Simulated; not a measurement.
# K2Ir2In8, r2SCAN: a self-consistent calculation at fixed positions

Program: an electronic-structure code (development build), plane waves with its own PAW datasets. The cell is a known structure type with other elements put in, at an estimated volume. It was generated, and needn't be a real material.

## Input

Lengths are in Å, energies in eV and positions fractional. Keys for the starting density, mixing and convergence are left out.

```yaml
crystal:
  lattice:
    - [8.60038642, 0.0, 0.0]
    - [0.0, 4.37463285, 0.0]
    - [0.0, 0.0, 7.86832864]
  atoms:
    - { symbol: K, position: [0.25, 0.0, 0.60801] }
    - { symbol: K, position: [0.75, 0.0, 0.39199] }
    - { symbol: Ir, position: [0.25, 0.0, 0.18371] }
    - { symbol: Ir, position: [0.75, 0.0, 0.81629] }
    - { symbol: In, position: [0.06853, 0.5, 0.2991] }
    - { symbol: In, position: [0.43147, 0.5, 0.2991] }
    - { symbol: In, position: [0.56853, 0.5, 0.7009] }
    - { symbol: In, position: [0.93147, 0.5, 0.7009] }
    - { symbol: In, position: [0.25, 0.5, 0.94534] }
    - { symbol: In, position: [0.75, 0.5, 0.05466] }
    - { symbol: In, position: [0.0, 0.0, 0.0] }
    - { symbol: In, position: [0.5, 0.0, 0.0] }
kpoints:
  mp_grid: { grid: [2, 4, 3], shift: [0.0, 0.5, 0.5] }
magnetization:
  spin_polarized: false
scf:
  occupations: { method: fermi_dirac }
  lower_state_search: "off"
hamiltonian:
  pseudopotentials: { kind: paw }
  xc: r2scan
basis:
  ecutwfc: 500
```

## Result

- Free energy: -71879.9605 eV per cell, -5989.9967 eV per atom (its zero depends on the PAW datasets)
- Energy extrapolated to zero smearing: -71879.8801 eV per cell
- Valence electrons: 156
- k-points at the start of the run: 8
- Spin: not polarised

Electrons near each atom are the smooth valence density's integral over a sphere (radii in Å: K 1.40, Ir 1.40, In 1.40). The spheres may overlap, only waves up to 11 Å⁻¹ are summed, and the values aren't ionic charges.

| Atom | Electrons |
|---|---|
| K 1 | 7.88 |
| K 2 | 7.88 |
| Ir 3 | 16.06 |
| Ir 4 | 16.06 |
| In 5 | 11.44 |
| In 6 | 11.44 |
| In 7 | 11.44 |
| In 8 | 11.44 |
| In 9 | 11.50 |
| In 10 | 11.50 |
| In 11 | 11.62 |
| In 12 | 11.62 |

Long-wave Fourier components of the smooth valence density, as its integral over the cell times exp(-iG·r), in electrons:

| h k l | d, Å | Re | Im |
|---|---|---|---|
| 0 0 1 | 7.868 | 31.6 | 0.00 |
| 1 0 1 | 5.805 | -27.7 | 0.00 |
| 1 0 -1 | 5.805 | 27.7 | 0.00 |
| 0 1 0 | 4.375 | 0.33 | 0.00 |
| 2 0 0 | 4.300 | -13.9 | 0.00 |
| 0 0 2 | 3.934 | -11.5 | 0.00 |
| 0 1 1 | 3.823 | 12.5 | 0.00 |
| 0 1 -1 | 3.823 | 12.5 | 0.00 |
| 2 0 1 | 3.773 | -6.65 | 0.00 |
| 2 0 -1 | 3.773 | -6.65 | 0.00 |
| 1 0 2 | 3.578 | -9.05 | 0.00 |
| 1 0 -2 | 3.578 | 9.05 | 0.00 |
| 1 1 1 | 3.494 | -6.16 | 0.00 |
| 1 1 -1 | 3.494 | 6.16 | 0.00 |

This state isn't known to be the ground state.
